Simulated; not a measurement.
# TeCu2Na2O6, PBE: a self-consistent calculation at fixed positions

Program: an electronic-structure code (development build), plane waves with its own PAW datasets. The cell is strained, with displaced atoms. It was generated, and needn't be a real material.

## Input

Lengths are in Å, energies in eV and positions fractional. Keys for the starting density, mixing and convergence are left out.

```yaml
crystal:
  lattice:
    - [2.8795, 4.402052, -0.071668]
    - [2.897164, -4.413671, 0.005455]
    - [2.483284, 0.043455, -5.635079]
  atoms:
    - { symbol: Te, position: [0.965027, 0.031673, 0.044675] }
    - { symbol: Cu, position: [0.638663, 0.33502, 0.004447], spin: 1.0 }
    - { symbol: Cu, position: [0.329345, 0.628521, 0.054429], spin: 1.0 }
    - { symbol: Na, position: [0.183899, 0.833054, 0.497937] }
    - { symbol: Na, position: [0.77927, 0.180797, 0.486437] }
    - { symbol: O, position: [0.391362, 0.050739, 0.737813] }
    - { symbol: O, position: [0.977038, 0.696689, 0.205612] }
    - { symbol: O, position: [0.632926, 0.964701, 0.207652] }
    - { symbol: O, position: [0.009362, 0.364241, 0.782579] }
    - { symbol: O, position: [0.736211, 0.753617, 0.838123] }
    - { symbol: O, position: [0.218347, 0.239794, 0.172302] }
kpoints:
  mp_grid: { grid: [4, 4, 3], shift: [0.5, 0.5, 0.5] }
magnetization:
  spin_polarized: true
scf:
  occupations: { method: fermi_dirac, width: 0.1137 }
hamiltonian:
  pseudopotentials: { kind: paw }
  xc: pbe
basis:
  ecutwfc: 420
```

## Result

- Free energy: -26599.9285 eV per cell, -2418.1753 eV per atom (its zero depends on the PAW datasets)
- Energy extrapolated to zero smearing: -26599.8813 eV per cell
- Valence electrons: 108
- k-points at the start of the run: 24
- Spin: collinear
- Total spin moment of the cell: about 0.0 μB

Electrons near each atom are the smooth valence density's integral over a sphere (radii in Å: Te 1.40, Cu 1.40, Na 1.40, O 0.95). The spheres may overlap, only waves up to 11 Å⁻¹ are summed, and the values aren't ionic charges. The spin moments are the program's own, from other spheres that don't overlap.

| Atom | Electrons | Spin moment, μB |
|---|---|---|
| Te 1 | 15.80 | 0.00 |
| Cu 2 | 18.74 | 0.48 |
| Cu 3 | 18.94 | -0.39 |
| Na 4 | 8.43 | 0.00 |
| Na 5 | 8.59 | 0.00 |
| O 6 | 5.46 | -0.24 |
| O 7 | 5.74 | -0.03 |
| O 8 | 6.00 | 0.03 |
| O 9 | 5.61 | 0.13 |
| O 10 | 5.56 | 0.01 |
| O 11 | 5.89 | 0.00 |

Long-wave Fourier components of the smooth valence density, as its integral over the cell times exp(-iG·r), in electrons:

| h k l | d, Å | Re | Im |
|---|---|---|---|
| 0 0 1 | 5.606 | 39.4 | -10.3 |
| 0 1 0 | 4.538 | 4.31 | -4.35 |
| 1 0 0 | 4.495 | 0.93 | 2.33 |
| 1 -1 0 | 4.407 | -9.61 | 3.51 |
| 1 0 1 | 4.363 | -13.3 | 0.41 |
| 0 1 1 | 4.343 | -10.1 | -4.81 |
| 1 -1 1 | 3.494 | 18.8 | 3.56 |
| 1 -1 -1 | 3.436 | 6.94 | 9.16 |
| 0 1 -1 | 3.046 | -18.6 | -2.18 |
| 1 0 -1 | 3.014 | -5.64 | 3.74 |
| 1 0 2 | 2.896 | -18.3 | 4.18 |
| 1 1 1 | 2.883 | 27.9 | -3.98 |
| 0 1 2 | 2.873 | -3.68 | -6.17 |
| 0 0 2 | 2.803 | 25.2 | -16.2 |

A later search on this cell and these settings reached a state 1.3 meV per atom lower, so the state above isn't the ground state.
